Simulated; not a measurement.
# CdRh5, r2SCAN: a self-consistent calculation at fixed positions

Program: an electronic-structure code (development build), plane waves with its own PAW datasets. The cell is a known structure type with other elements put in, then strained and with its atoms displaced. It was generated, and needn't be a real material.

## Input

Lengths are in Å, energies in eV and positions fractional. Keys for the starting density, mixing and convergence are left out.

```yaml
crystal:
  lattice:
    - [5.10774, 0.174724, 0.067702]
    - [-2.402554, 4.448981, -0.101005]
    - [0.053918, -0.061756, 4.085111]
  atoms:
    - { symbol: Cd, position: [0.98425, 0.974227, 0.020774] }
    - { symbol: Rh, position: [0.293836, 0.647487, 0.045905] }
    - { symbol: Rh, position: [0.655554, 0.360875, 0.008324] }
    - { symbol: Rh, position: [0.493841, 0.99108, 0.500159] }
    - { symbol: Rh, position: [0.506791, 0.502942, 0.481942] }
    - { symbol: Rh, position: [0.995032, 0.504267, 0.503245] }
kpoints:
  mp_grid: { grid: [4, 4, 5], shift: [0.0, 0.5, 0.0] }
magnetization:
  spin_polarized: false
scf:
  occupations: { method: methfessel_paxton, width: 0.0696 }
  lower_state_search: "off"
hamiltonian:
  pseudopotentials: { kind: paw }
  xc: r2scan
basis:
  ecutwfc: 500
```

## Result

- Free energy: -40341.5144 eV per cell, -6723.5857 eV per atom (its zero depends on the PAW datasets)
- Energy extrapolated to zero smearing: -40341.5140 eV per cell
- Valence electrons: 105
- k-points at the start of the run: 40
- Spin: not polarised

Electrons near each atom are the smooth valence density's integral over a sphere (radii in Å: Cd 1.40, Rh 1.40). The spheres may overlap, only waves up to 11 Å⁻¹ are summed, and the values aren't ionic charges.

| Atom | Electrons |
|---|---|
| Cd 1 | 18.64 |
| Rh 2 | 16.67 |
| Rh 3 | 16.63 |
| Rh 4 | 16.50 |
| Rh 5 | 16.82 |
| Rh 6 | 16.65 |

Long-wave Fourier components of the smooth valence density, as its integral over the cell times exp(-iG·r), in electrons:

| h k l | d, Å | Re | Im |
|---|---|---|---|
| 1 0 0 | 4.577 | -8.68 | 0.29 |
| 0 1 0 | 4.527 | -14.4 | 4.50 |
| 1 -1 0 | 4.318 | -9.07 | -4.12 |
| 0 0 1 | 4.083 | 2.15 | -7.68 |
| 0 1 -1 | 3.080 | 8.53 | -0.42 |
| 1 0 1 | 3.061 | 13.0 | 0.78 |
| 1 0 -1 | 3.033 | 17.5 | -0.91 |
| 1 -1 1 | 3.025 | 16.7 | -3.46 |
| 0 1 1 | 2.986 | 13.0 | 2.56 |
| 1 -1 -1 | 2.911 | 12.8 | -1.09 |
| 1 1 0 | 2.678 | 20.8 | 4.12 |
| 2 -1 0 | 2.549 | 19.9 | 6.62 |
| 1 -2 0 | 2.523 | 19.6 | 2.61 |
| 2 0 0 | 2.289 | 24.7 | -0.71 |

This state isn't known to be the ground state.
